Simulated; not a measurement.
# O6Se2Ag6N2, r2SCAN: a self-consistent calculation at fixed positions

Program: an electronic-structure code (development build), plane waves with its own PAW datasets. The cell is strained, with displaced atoms. It was generated, and needn't be a real material.

## Input

Lengths are in Å, energies in eV and positions fractional. Keys for the starting density, mixing and convergence are left out.

```yaml
crystal:
  lattice:
    - [4.157952, 2.543901, 3.911125]
    - [-4.240951, 2.673819, 3.920044]
    - [0.071013, -4.958216, 3.748356]
  atoms:
    - { symbol: O, position: [0.194021, 0.13244, 0.844577] }
    - { symbol: O, position: [0.866169, 0.187178, 0.120015] }
    - { symbol: O, position: [0.135992, 0.847223, 0.194797] }
    - { symbol: O, position: [0.348567, 0.604047, 0.675911] }
    - { symbol: O, position: [0.631676, 0.664899, 0.365805] }
    - { symbol: O, position: [0.689873, 0.333061, 0.672652] }
    - { symbol: Se, position: [0.998248, 0.015193, 0.979547] }
    - { symbol: Se, position: [0.508337, 0.508384, 0.489425] }
    - { symbol: Ag, position: [0.997116, 0.840887, 0.500652] }
    - { symbol: Ag, position: [0.525965, 0.965836, 0.888647] }
    - { symbol: Ag, position: [0.831594, 0.528395, 0.977296] }
    - { symbol: Ag, position: [0.030691, 0.329017, 0.482653] }
    - { symbol: Ag, position: [0.356593, 0.464939, 0.013221] }
    - { symbol: Ag, position: [0.472301, 0.049012, 0.33105] }
    - { symbol: "N", position: [0.861431, 0.836593, 0.861498] }
    - { symbol: "N", position: [0.327857, 0.329687, 0.338033] }
kpoints:
  mp_grid: { grid: [3, 3, 3], shift: [0.5, 0.5, 0.5] }
magnetization:
  spin_polarized: false
scf:
  occupations: { method: fermi_dirac }
  lower_state_search: "off"
hamiltonian:
  pseudopotentials: { kind: paw }
  xc: r2scan
basis:
  ecutwfc: 500
```

## Result

- Free energy: -60743.3068 eV per cell, -3796.4567 eV per atom (its zero depends on the PAW datasets)
- Energy extrapolated to zero smearing: -60743.3042 eV per cell
- Valence electrons: 192
- k-points at the start of the run: 14
- Spin: not polarised

Electrons near each atom are the smooth valence density's integral over a sphere (radii in Å: O 0.95, Se 1.40, Ag 1.40, N 1.02). The spheres may overlap, only waves up to 11 Å⁻¹ are summed, and the values aren't ionic charges.

| Atom | Electrons |
|---|---|
| O 1 | 5.75 |
| O 2 | 5.93 |
| O 3 | 5.64 |
| O 4 | 5.91 |
| O 5 | 6.00 |
| O 6 | 5.55 |
| Se 7 | 17.75 |
| Se 8 | 17.93 |
| Ag 9 | 18.01 |
| Ag 10 | 17.98 |
| Ag 11 | 17.99 |
| Ag 12 | 18.05 |
| Ag 13 | 17.96 |
| Ag 14 | 18.19 |
| N 15 | 5.03 |
| N 16 | 4.91 |

Long-wave Fourier components of the smooth valence density, as its integral over the cell times exp(-iG·r), in electrons:

| h k l | d, Å | Re | Im |
|---|---|---|---|
| 0 1 0 | 6.322 | -0.24 | -4.97 |
| 0 0 1 | 6.203 | 5.35 | -2.87 |
| 1 0 0 | 6.199 | -0.94 | -1.88 |
| 1 1 0 | 4.696 | 2.58 | -0.24 |
| 1 0 1 | 4.516 | -6.99 | 10.6 |
| 0 1 1 | 4.477 | 4.68 | -2.10 |
| 0 1 -1 | 4.380 | 15.9 | 3.29 |
| 1 0 -1 | 4.264 | 7.90 | 2.46 |
| 1 -1 0 | 4.198 | 19.2 | -3.85 |
| 1 1 1 | 3.857 | -2.48 | 3.45 |
| 1 1 -1 | 3.641 | -7.03 | -4.30 |
| 1 -1 1 | 3.517 | -6.75 | 3.10 |
| 1 -1 -1 | 3.438 | 2.62 | -0.18 |
| 0 2 0 | 3.161 | 43.6 | 16.6 |

This state isn't known to be the ground state.
